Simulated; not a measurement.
# Pr2Ge3Zn6, a composed functional: a self-consistent calculation at fixed positions

Program: an electronic-structure code (development build), plane waves with its own PAW datasets. The cell is strained, with displaced atoms. It was generated, and needn't be a real material.

## Input

Lengths are in Å, energies in eV and positions fractional. Keys for the starting density, mixing and convergence are left out.

```yaml
crystal:
  lattice:
    - [7.547964, 0.041937, 0.072689]
    - [-3.737664, 6.66554, -0.018701]
    - [0.038921, 0.010908, 4.057112]
  atoms:
    - { symbol: Pr, position: [0.33905, 0.669765, 0.982942] }
    - { symbol: Pr, position: [0.662535, 0.357889, 0.019405] }
    - { symbol: Ge, position: [0.395701, 0.024205, 0.532103] }
    - { symbol: Ge, position: [0.635486, 0.593759, 0.458467] }
    - { symbol: Ge, position: [0.997281, 0.340094, 0.527621] }
    - { symbol: Zn, position: [0.700533, 0.012061, 0.490033] }
    - { symbol: Zn, position: [0.292516, 0.305866, 0.51894] }
    - { symbol: Zn, position: [0.990232, 0.724656, 0.526808] }
    - { symbol: Zn, position: [0.181773, 0.995054, 0.050292] }
    - { symbol: Zn, position: [0.822792, 0.809897, 0.064764] }
    - { symbol: Zn, position: [0.981947, 0.181341, 0.003701] }
kpoints:
  mp_grid: { grid: [3, 3, 5], shift: [0.5, 0.0, 0.0] }
magnetization:
  spin_polarized: false
scf:
  occupations: { method: fermi_dirac }
  lower_state_search: standard
hamiltonian:
  pseudopotentials: { kind: paw }
  xc: { exchange: r2scan, correlation: pbe }
basis:
  ecutwfc: 500
```

## Result

- Free energy: -46753.3317 eV per cell, -4250.3029 eV per atom (its zero depends on the PAW datasets)
- Energy extrapolated to zero smearing: -46752.9876 eV per cell
- Valence electrons: 140
- k-points at the start of the run: 23
- Spin: not polarised

Electrons near each atom are the smooth valence density's integral over a sphere (radii in Å: Pr 1.40, Ge 1.40, Zn 1.40). The spheres may overlap, only waves up to 11 Å⁻¹ are summed, and the values aren't ionic charges.

| Atom | Electrons |
|---|---|
| Pr 1 | 10.38 |
| Pr 2 | 10.52 |
| Ge 3 | 13.20 |
| Ge 4 | 13.45 |
| Ge 5 | 13.32 |
| Zn 6 | 11.36 |
| Zn 7 | 11.42 |
| Zn 8 | 11.29 |
| Zn 9 | 11.48 |
| Zn 10 | 11.66 |
| Zn 11 | 11.61 |

Long-wave Fourier components of the smooth valence density, as the integral over the cell of the density times exp(-iG·r), in electrons:

| h k l | d, Å | Re | Im |
|---|---|---|---|
| 0 1 0 | 6.686 | 8.41 | -4.36 |
| 1 0 0 | 6.603 | 8.09 | 3.79 |
| 1 -1 0 | 6.542 | 12.2 | -3.05 |
| 0 0 1 | 4.056 | -18.4 | -3.75 |
| 1 1 0 | 3.856 | -8.32 | -12.7 |
| 1 -2 0 | 3.820 | -25.0 | -12.0 |
| 2 -1 0 | 3.773 | -4.21 | 16.5 |
| 1 0 1 | 3.487 | 16.9 | -0.90 |
| 0 1 1 | 3.476 | 12.3 | 3.53 |
| 1 -1 1 | 3.470 | 4.63 | -8.11 |
| 0 1 -1 | 3.460 | 2.75 | 7.30 |
| 1 0 -1 | 3.427 | 3.36 | -1.74 |
| 1 -1 -1 | 3.426 | 10.3 | 9.47 |
| 0 2 0 | 3.343 | -5.16 | -0.90 |

This state isn't known to be the ground state. Spin polarisation was switched off, and a magnetic state may lie much lower.
